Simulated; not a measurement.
# Ti2O6Th, a composed functional +U: a self-consistent calculation at fixed positions

Program: an electronic-structure code (development build), plane waves with its own PAW datasets. The cell is disordered. It was generated, and needn't be a real material.

## Input

Lengths are in Å, energies in eV and positions fractional. Keys for the starting density, mixing and convergence are left out.

```yaml
crystal:
  lattice:
    - [5.905496, -0.446823, 0.225147]
    - [0.123545, 4.604772, 0.901684]
    - [0.10038, 0.16121, 4.732229]
  symmetry: { detect: false, time_reversal: true }
  atoms:
    - { symbol: Ti, position: [0.049482, 0.237638, 0.493196], spin: 1.0 }
    - { symbol: Ti, position: [0.274711, 0.669104, 0.979258], spin: 1.0 }
    - { symbol: O, position: [0.873871, 0.255081, 0.03749] }
    - { symbol: O, position: [0.156907, 0.149195, 0.006579] }
    - { symbol: Th, position: [0.662752, 0.730345, 0.438424] }
    - { symbol: O, position: [0.38271, 0.28889, 0.742521] }
    - { symbol: O, position: [0.929386, 0.915797, 0.947819] }
    - { symbol: O, position: [0.626043, 0.064039, 0.829679] }
    - { symbol: O, position: [0.57489, 0.340405, 0.023413] }
kpoints:
  mp_grid: { grid: [3, 4, 4], shift: [0.0, 0.0, 0.5] }
magnetization:
  spin_polarized: true
scf:
  occupations: { method: gaussian, width: 0.0328 }
  lower_state_search: standard
hamiltonian:
  pseudopotentials: { kind: paw }
  xc:
    exchange: { pbe: { weight: 1.0, kappa: 1.243, mu: 0.2218 } }
    correlation: { pbesol: 1.0 }
  hubbard:
    projectors: all-electron-ortho-atomic
    sites: [{ species: Ti, l: d, u_eff: 6.61 }]
basis:
  ecutwfc: 420
```

## Result

- Free energy: -21681.7678 eV per cell, -2409.0853 eV per atom (its zero depends on the PAW datasets)
- Energy extrapolated to zero smearing: -21681.7670 eV per cell
- Valence electrons: 72
- k-points at the start of the run: 24
- Spin: collinear
- Total spin moment of the cell: about -0.1 μB

Electrons near each atom are the smooth valence density's integral over a sphere (radii in Å: Ti 1.40, O 0.95, Th 1.40). The spheres may overlap, only waves up to 11 Å⁻¹ are summed, and the values aren't ionic charges. The spin moments are the program's own, from other spheres that don't overlap.

| Atom | Electrons | Spin moment, μB |
|---|---|---|
| Ti 1 | 10.51 | -1.50 |
| Ti 2 | 10.54 | 1.51 |
| O 3 | 5.47 | 0.13 |
| O 4 | 5.56 | -0.03 |
| Th 5 | 8.40 | -0.01 |
| O 6 | 5.53 | -0.08 |
| O 7 | 5.53 | 0.12 |
| O 8 | 5.46 | -0.02 |
| O 9 | 5.49 | -0.16 |

Long-wave Fourier components of the smooth valence density, as its integral over the cell times exp(-iG·r), in electrons:

| h k l | d, Å | Re | Im |
|---|---|---|---|
| 1 0 0 | 5.908 | 2.64 | -1.47 |
| 0 0 1 | 4.603 | 16.3 | 7.46 |
| 0 1 0 | 4.566 | 3.40 | -12.5 |
| 1 0 1 | 3.756 | 1.03 | -9.51 |
| 1 -1 0 | 3.712 | 7.77 | 12.0 |
| 0 1 1 | 3.691 | 6.61 | 3.78 |
| 1 1 0 | 3.521 | 6.16 | -0.96 |
| 1 0 -1 | 3.518 | -5.21 | 0.79 |
| 1 1 1 | 3.144 | 7.67 | 10.6 |
| 1 -1 -1 | 3.117 | -9.70 | -4.83 |
| 2 0 0 | 2.954 | 1.27 | -5.08 |
| 0 1 -1 | 2.924 | -1.44 | -3.43 |
| 1 -1 1 | 2.706 | -5.78 | -4.36 |
| 2 0 1 | 2.566 | -9.58 | 6.05 |

This state isn't known to be the ground state.
